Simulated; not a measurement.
# Er4As4Te4, r2SCAN: a self-consistent calculation at fixed positions

Program: an electronic-structure code (development build), plane waves with its own PAW datasets. The cell is a known structure type with other elements put in, at an estimated volume. It was generated, and needn't be a real material.

## Input

Lengths are in Å, energies in eV and positions fractional. Keys for the starting density, mixing and convergence are left out.

```yaml
crystal:
  lattice:
    - [7.377019, 0.0, 0.0]
    - [0.0, 3.952375, 0.0]
    - [0.0, 0.0, 9.67849]
  atoms:
    - { symbol: Er, position: [0.22858, 0.25, 0.34132] }
    - { symbol: Er, position: [0.27142, 0.75, 0.84132] }
    - { symbol: Er, position: [0.72858, 0.25, 0.15868] }
    - { symbol: Er, position: [0.77142, 0.75, 0.65868] }
    - { symbol: As, position: [0.09515, 0.25, 0.03922] }
    - { symbol: As, position: [0.40485, 0.75, 0.53922] }
    - { symbol: As, position: [0.59515, 0.25, 0.46078] }
    - { symbol: As, position: [0.90485, 0.75, 0.96078] }
    - { symbol: Te, position: [0.08657, 0.25, 0.64842] }
    - { symbol: Te, position: [0.41343, 0.75, 0.14842] }
    - { symbol: Te, position: [0.58657, 0.25, 0.85158] }
    - { symbol: Te, position: [0.91343, 0.75, 0.35158] }
kpoints:
  mp_grid: { grid: [3, 5, 2], shift: [0.5, 0.0, 0.0] }
magnetization:
  spin_polarized: false
scf:
  occupations: { method: gaussian, width: 0.0186 }
  lower_state_search: standard
hamiltonian:
  pseudopotentials: { kind: paw }
  xc: r2scan
basis:
  ecutwfc: 500
```

## Result

- Free energy: -95837.3414 eV per cell, -7986.4451 eV per atom (its zero depends on the PAW datasets)
- Energy extrapolated to zero smearing: -95837.3277 eV per cell
- Valence electrons: 212
- k-points at the start of the run: 12
- Spin: not polarised

Electrons near each atom are the smooth valence density's integral over a sphere (radii in Å: Er 1.40, As 1.40, Te 1.40). The spheres may overlap, only waves up to 11 Å⁻¹ are summed, and the values aren't ionic charges.

| Atom | Electrons |
|---|---|
| Er 1 | 20.00 |
| Er 2 | 20.00 |
| Er 3 | 20.00 |
| Er 4 | 20.00 |
| As 5 | 14.11 |
| As 6 | 14.11 |
| As 7 | 14.11 |
| As 8 | 14.11 |
| Te 9 | 14.28 |
| Te 10 | 14.28 |
| Te 11 | 14.28 |
| Te 12 | 14.28 |

Long-wave Fourier components of the smooth valence density, as its integral over the cell times exp(-iG·r), in electrons:

| h k l | d, Å | Re | Im |
|---|---|---|---|
| 1 0 1 | 5.867 | 9.14 | 0.00 |
| 1 0 -1 | 5.867 | 9.14 | 0.00 |
| 0 0 2 | 4.839 | -0.39 | 0.00 |
| 1 0 2 | 4.046 | 25.8 | 0.00 |
| 1 0 -2 | 4.046 | -25.8 | 0.00 |
| 2 0 0 | 3.688 | -25.8 | 0.00 |
| 0 1 1 | 3.659 | -30.3 | 0.00 |
| 0 1 -1 | 3.659 | 30.3 | 0.00 |
| 2 0 1 | 3.447 | 6.16 | 0.00 |
| 2 0 -1 | 3.447 | -6.16 | 0.00 |
| 1 1 1 | 3.278 | 22.1 | 0.00 |
| 1 1 -1 | 3.278 | 22.1 | 0.00 |
| 1 -1 1 | 3.278 | -22.1 | 0.00 |
| 1 -1 -1 | 3.278 | -22.1 | 0.00 |

This state isn't known to be the ground state.
